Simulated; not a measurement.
# B3N6NaSr4, r2SCAN: a self-consistent calculation at fixed positions

Program: an electronic-structure code (development build), plane waves with its own PAW datasets. The cell matches entry 8103450 of the Crystallography Open Database, at 1.028 times its volume per atom.

## Input

Lengths are in Å, energies in eV and positions fractional. Keys for the starting density, mixing and convergence are left out.

```yaml
crystal:
  lattice:
    - [-3.818336, 3.818336, 3.818336]
    - [3.818336, -3.818336, 3.818336]
    - [3.818336, 3.818336, -3.818336]
  atoms:
    - { symbol: B, position: [0.0, 0.5, 0.5] }
    - { symbol: B, position: [0.5, 0.0, 0.5] }
    - { symbol: B, position: [0.5, 0.5, 0.0] }
    - { symbol: "N", position: [0.0, 0.325, 0.325] }
    - { symbol: "N", position: [0.325, 0.0, 0.325] }
    - { symbol: "N", position: [0.0, 0.675, 0.675] }
    - { symbol: "N", position: [0.675, 0.0, 0.675] }
    - { symbol: "N", position: [0.325, 0.325, 0.0] }
    - { symbol: "N", position: [0.675, 0.675, 0.0] }
    - { symbol: Na, position: [0.0, 0.0, 0.0] }
    - { symbol: Sr, position: [0.5, 0.5, 0.5] }
    - { symbol: Sr, position: [0.5, 0.0, 0.0] }
    - { symbol: Sr, position: [0.0, 0.0, 0.5] }
    - { symbol: Sr, position: [0.0, 0.5, 0.0] }
kpoints:
  mp_grid: { grid: [4, 4, 4], shift: [0.0, 0.0, 0.0] }
magnetization:
  spin_polarized: false
scf:
  occupations: { method: gaussian, width: 0.0187 }
  lower_state_search: "off"
hamiltonian:
  pseudopotentials: { kind: paw }
  xc: r2scan
basis:
  ecutwfc: 500
```

## Result

- Free energy: -18505.1238 eV per cell, -1321.7946 eV per atom (its zero depends on the PAW datasets)
- Energy extrapolated to zero smearing: -18505.1238 eV per cell
- Valence electrons: 88
- k-points at the start of the run: 8
- Spin: not polarised

Electrons near each atom are the smooth valence density's integral over a sphere (radii in Å: B 1.15, N 1.02, Na 1.40, Sr 1.40). The spheres may overlap, only waves up to 11 Å⁻¹ are summed, and the values aren't ionic charges.

| Atom | Electrons |
|---|---|
| B 1 | 4.45 |
| B 2 | 4.45 |
| B 3 | 4.45 |
| N 4 | 5.10 |
| N 5 | 5.10 |
| N 6 | 5.10 |
| N 7 | 5.10 |
| N 8 | 5.10 |
| N 9 | 5.10 |
| Na 10 | 8.46 |
| Sr 11 | 8.03 |
| Sr 12 | 8.03 |
| Sr 13 | 8.03 |
| Sr 14 | 8.03 |

Long-wave Fourier components of the smooth valence density, as its integral over the cell times exp(-iG·r), in electrons:

| h k l | d, Å | Re | Im |
|---|---|---|---|
| 1 0 0 | 5.400 | 6.68 | 0.00 |
| 0 0 1 | 5.400 | 6.68 | 0.00 |
| 0 1 0 | 5.400 | 6.68 | 0.00 |
| 0 1 -1 | 5.400 | 6.68 | 0.00 |
| 1 0 -1 | 5.400 | 6.68 | 0.00 |
| 1 -1 0 | 5.400 | 6.68 | 0.00 |
| 1 1 -1 | 3.818 | 0.57 | 0.00 |
| 1 -1 1 | 3.818 | 0.57 | 0.00 |
| 1 -1 -1 | 3.818 | 0.57 | 0.00 |
| 1 1 0 | 3.118 | -5.67 | 0.00 |
| 0 1 1 | 3.118 | -5.67 | 0.00 |
| 0 1 -2 | 3.118 | -5.67 | 0.00 |
| 0 2 -1 | 3.118 | -5.67 | 0.00 |
| 1 0 1 | 3.118 | -5.67 | 0.00 |

This state isn't known to be the ground state.
